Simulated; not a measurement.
# NaCoO2, PBE: a self-consistent calculation at fixed positions

Program: an electronic-structure code (development build), plane waves with its own PAW datasets. The cell is a known structure type with other elements put in, at an estimated volume. It was generated, and needn't be a real material.

## Input

Lengths are in Å, energies in eV and positions fractional. Keys for the starting density, mixing and convergence are left out.

```yaml
crystal:
  lattice:
    - [0.824114, -2.938754, 0.0]
    - [4.827705, 2.938754, 0.0]
    - [0.0, -1.584926, 2.60834]
  atoms:
    - { symbol: Na, position: [0.0, 0.0, 0.0] }
    - { symbol: Co, position: [0.5, 0.5, 0.5] }
    - { symbol: O, position: [0.222, 0.666, 0.222] }
    - { symbol: O, position: [0.778, 0.334, 0.778] }
kpoints:
  mp_grid: { grid: [7, 4, 7], shift: [0.5, 0.5, 0.5] }
magnetization:
  spin_polarized: false
scf:
  occupations: { method: gaussian, width: 0.11 }
  lower_state_search: "off"
hamiltonian:
  pseudopotentials: { kind: paw }
  xc: pbe
basis:
  ecutwfc: 420
```

## Result

- Free energy: -7747.4372 eV per cell, -1936.8593 eV per atom (its zero depends on the PAW datasets)
- Energy extrapolated to zero smearing: -7747.4372 eV per cell
- Valence electrons: 38
- k-points at the start of the run: 56
- Spin: not polarised

Electrons near each atom are the smooth valence density's integral over a sphere (radii in Å: Na 1.40, Co 1.39, O 0.95). The spheres may overlap, only waves up to 11 Å⁻¹ are summed, and the values aren't ionic charges.

| Atom | Electrons |
|---|---|
| Na 1 | 8.32 |
| Co 2 | 17.42 |
| O 3 | 5.64 |
| O 4 | 5.64 |

Long-wave Fourier components of the smooth valence density, as its integral over the cell times exp(-iG·r), in electrons:

| h k l | d, Å | Re | Im |
|---|---|---|---|
| 0 1 0 | 5.370 | -12.8 | 0.00 |
| 0 2 0 | 2.685 | 13.9 | 0.00 |
| 0 0 1 | 2.608 | -3.93 | 0.00 |
| 1 0 0 | 2.608 | -3.93 | 0.00 |
| 1 -1 1 | 2.608 | -3.93 | 0.00 |
| 1 0 1 | 2.511 | 10.1 | 0.00 |
| 0 1 -1 | 2.511 | 10.1 | 0.00 |
| 1 -1 0 | 2.511 | 10.1 | 0.00 |
| 0 1 1 | 2.210 | 21.3 | 0.00 |
| 1 1 0 | 2.210 | 21.3 | 0.00 |
| 1 -2 1 | 2.210 | 21.3 | 0.00 |
| 0 2 -1 | 2.044 | 0.37 | 0.00 |
| 1 -2 0 | 2.044 | 0.37 | 0.00 |
| 1 1 1 | 2.044 | 0.37 | 0.00 |

This state isn't known to be the ground state.
